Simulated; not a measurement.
# La2P4Cu2, r2SCAN: a self-consistent calculation at fixed positions

Program: an electronic-structure code (development build), plane waves with its own PAW datasets. The cell is a known structure type with other elements put in, then strained and with its atoms displaced. It was generated, and needn't be a real material.

## Input

Lengths are in Å, energies in eV and positions fractional. Keys for the starting density, mixing and convergence are left out.

```yaml
crystal:
  lattice:
    - [0.048338, 3.889626, -0.049342]
    - [3.842801, 0.048338, 0.025048]
    - [1.88218, 2.093853, -9.802183]
  atoms:
    - { symbol: La, position: [0.126059, 0.085511, 0.770665] }
    - { symbol: La, position: [0.896426, 0.853164, 0.216661] }
    - { symbol: P, position: [0.334162, 0.308439, 0.329378] }
    - { symbol: P, position: [0.653319, 0.68931, 0.680497] }
    - { symbol: Cu, position: [0.80112, 0.269462, 0.494119] }
    - { symbol: Cu, position: [0.259361, 0.767863, 0.503644] }
    - { symbol: P, position: [0.520417, 0.995022, 0.012065] }
    - { symbol: P, position: [0.967572, 0.570269, 0.985989] }
kpoints:
  mp_grid: { grid: [5, 5, 2], shift: [0.0, 0.5, 0.0] }
magnetization:
  spin_polarized: false
scf:
  occupations: { method: gaussian, width: 0.0737 }
  lower_state_search: "off"
hamiltonian:
  pseudopotentials: { kind: paw }
  xc: r2scan
basis:
  ecutwfc: 500
```

## Result

- Free energy: -28834.2864 eV per cell, -3604.2858 eV per atom (its zero depends on the PAW datasets)
- Energy extrapolated to zero smearing: -28834.2849 eV per cell
- Valence electrons: 80
- k-points at the start of the run: 26
- Spin: not polarised

Electrons near each atom are the smooth valence density's integral over a sphere (radii in Å: La 1.40, P 1.39, Cu 1.40). The spheres may overlap, only waves up to 11 Å⁻¹ are summed, and the values aren't ionic charges.

| Atom | Electrons |
|---|---|
| La 1 | 8.43 |
| La 2 | 8.39 |
| P 3 | 4.66 |
| P 4 | 4.72 |
| Cu 5 | 18.55 |
| Cu 6 | 18.53 |
| P 7 | 4.55 |
| P 8 | 4.62 |

Long-wave Fourier components of the smooth valence density, as its integral over the cell times exp(-iG·r), in electrons:

| h k l | d, Å | Re | Im |
|---|---|---|---|
| 0 0 1 | 9.787 | -28.6 | 0.06 |
| 0 0 2 | 4.894 | 22.9 | -0.27 |
| 1 0 1 | 3.832 | 2.80 | 1.64 |
| 1 0 0 | 3.795 | 9.58 | -0.64 |
| 0 1 0 | 3.779 | 6.33 | 2.89 |
| 0 1 1 | 3.760 | 4.26 | 3.03 |
| 1 0 2 | 3.378 | 1.98 | 0.95 |
| 0 1 -1 | 3.330 | 0.82 | 0.61 |
| 1 0 -1 | 3.303 | -5.29 | 2.16 |
| 0 1 2 | 3.291 | 1.66 | -1.32 |
| 0 0 3 | 3.262 | -26.4 | -1.54 |
| 1 0 3 | 2.795 | -8.98 | 1.11 |
| 1 1 1 | 2.768 | -19.9 | 9.99 |
| 0 1 -2 | 2.761 | -9.43 | 0.53 |

This state isn't known to be the ground state.
